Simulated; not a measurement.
# K3Au3Sb2, PBE: a self-consistent calculation at fixed positions

Program: an electronic-structure code (development build), plane waves with its own PAW datasets. The cell is disordered. It was generated, and needn't be a real material.

## Input

Lengths are in Å, energies in eV and positions fractional. Keys for the starting density, mixing and convergence are left out.

```yaml
crystal:
  lattice:
    - [7.543477, 0.193579, -0.555429]
    - [1.581641, 6.790556, -1.065907]
    - [0.034416, -0.314873, 5.356578]
  atoms:
    - { symbol: K, position: [0.459921, 0.161708, 0.620571] }
    - { symbol: Au, position: [0.988683, 0.535544, 0.436828] }
    - { symbol: Au, position: [0.336, 0.639936, 0.56758] }
    - { symbol: Au, position: [0.143402, 0.531773, 0.94755] }
    - { symbol: Sb, position: [0.182587, 0.920289, 0.230415] }
    - { symbol: Sb, position: [0.678889, 0.362393, 0.264385] }
    - { symbol: K, position: [0.619739, 0.778601, 0.030863] }
    - { symbol: K, position: [0.955871, 0.145367, 0.769585] }
kpoints:
  mp_grid: { grid: [3, 3, 4], shift: [0.5, 0.5, 0.0] }
magnetization:
  spin_polarized: false
scf:
  occupations: { method: fermi_dirac }
  lower_state_search: "off"
hamiltonian:
  pseudopotentials: { kind: paw }
  xc: pbe
basis:
  ecutwfc: 420
```

## Result

- Free energy: -57030.8483 eV per cell, -7128.8560 eV per atom (its zero depends on the PAW datasets)
- Energy extrapolated to zero smearing: -57030.7777 eV per cell
- Valence electrons: 114
- k-points at the start of the run: 19
- Spin: not polarised

Electrons near each atom are the smooth valence density's integral over a sphere (radii in Å: K 1.40, Au 1.40, Sb 1.40). The spheres may overlap, only waves up to 11 Å⁻¹ are summed, and the values aren't ionic charges.

| Atom | Electrons |
|---|---|
| K 1 | 7.85 |
| Au 2 | 17.67 |
| Au 3 | 17.68 |
| Au 4 | 17.70 |
| Sb 5 | 12.99 |
| Sb 6 | 12.99 |
| K 7 | 7.84 |
| K 8 | 7.86 |

Long-wave Fourier components of the smooth valence density, as its integral over the cell times exp(-iG·r), in electrons:

| h k l | d, Å | Re | Im |
|---|---|---|---|
| 1 0 0 | 7.307 | 13.2 | -21.9 |
| 0 1 0 | 6.681 | -31.5 | 11.6 |
| 1 1 0 | 5.694 | 9.83 | 5.01 |
| 0 0 1 | 5.250 | -11.2 | -8.44 |
| 0 1 -1 | 4.586 | 6.91 | 0.04 |
| 1 -1 0 | 4.410 | -32.4 | 2.86 |
| 1 0 -1 | 4.296 | -5.96 | 6.00 |
| 1 1 -1 | 4.258 | 6.72 | 7.56 |
| 1 0 1 | 4.232 | 13.3 | 0.31 |
| 0 1 1 | 3.785 | 10.9 | 0.56 |
| 2 0 0 | 3.653 | 1.31 | -14.8 |
| 2 1 0 | 3.610 | -0.85 | -4.43 |
| 1 -1 1 | 3.595 | -18.2 | 14.3 |
| 1 1 1 | 3.556 | -18.9 | -5.97 |

This state isn't known to be the ground state.
